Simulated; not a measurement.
# Ir2Ti2, HSE06: a self-consistent calculation at fixed positions

Program: an electronic-structure code (development build), plane waves with its own PAW datasets. The cell is a known structure type with other elements put in, at an estimated volume. It was generated, and needn't be a real material.

## Input

Lengths are in Å, energies in eV and positions fractional. Keys for the starting density, mixing and convergence are left out.

```yaml
crystal:
  lattice:
    - [3.953123, 0.0, 0.0]
    - [0.0, 3.953123, 0.0]
    - [0.0, 0.0, 3.68467]
  atoms:
    - { symbol: Ir, position: [0.5, 0.5, 0.0] }
    - { symbol: Ir, position: [0.0, 0.0, 0.0] }
    - { symbol: Ti, position: [0.0, 0.5, 0.5] }
    - { symbol: Ti, position: [0.5, 0.0, 0.5] }
kpoints:
  mp_grid: { grid: [3, 3, 3], shift: [0, 0, 0] }
magnetization:
  spin_polarized: false
scf:
  occupations: { method: cold, width: 0.092 }
hamiltonian:
  pseudopotentials: { kind: paw }
  xc: hse06
basis:
  ecutwfc: 420
```

## Result

The hybrid ran on the mesh above. Its free energy and density were then corrected to a 5×5×5 mesh, by adding the change that a PBE run showed between the two meshes.

- Free energy: -28875.6585 eV per cell, -7218.9146 eV per atom (its zero depends on the PAW datasets)
- Valence electrons: 58
- k-points at the start of the run: 6
- Spin: not polarised

Electrons near each atom are the smooth valence density's integral over a sphere (radii in Å: Ir 1.40, Ti 1.40). The spheres may overlap, only waves up to 11 Å⁻¹ are summed, and the values aren't ionic charges.

| Atom | Electrons |
|---|---|
| Ir 1 | 16.27 |
| Ir 2 | 16.27 |
| Ti 3 | 11.20 |
| Ti 4 | 11.20 |

Long-wave Fourier components of the smooth valence density, as its integral over the cell times exp(-iG·r), in electrons:

| h k l | d, Å | Re | Im |
|---|---|---|---|
| 0 0 1 | 3.685 | 6.93 | 0.00 |
| 1 1 0 | 2.795 | 4.91 | 0.00 |
| 1 -1 0 | 2.795 | 4.91 | 0.00 |
| 1 1 1 | 2.227 | 24.3 | 0.00 |
| 1 1 -1 | 2.227 | 24.3 | 0.00 |
| 1 -1 1 | 2.227 | 24.3 | 0.00 |
| 1 -1 -1 | 2.227 | 24.3 | 0.00 |
| 0 2 0 | 1.977 | 20.4 | 0.00 |
| 2 0 0 | 1.977 | 20.4 | 0.00 |
| 0 0 2 | 1.842 | 17.8 | 0.00 |
| 0 2 1 | 1.742 | 0.60 | 0.00 |
| 0 2 -1 | 1.742 | 0.60 | 0.00 |
| 2 0 1 | 1.742 | 0.60 | 0.00 |
| 2 0 -1 | 1.742 | 0.60 | 0.00 |

This state isn't known to be the ground state.
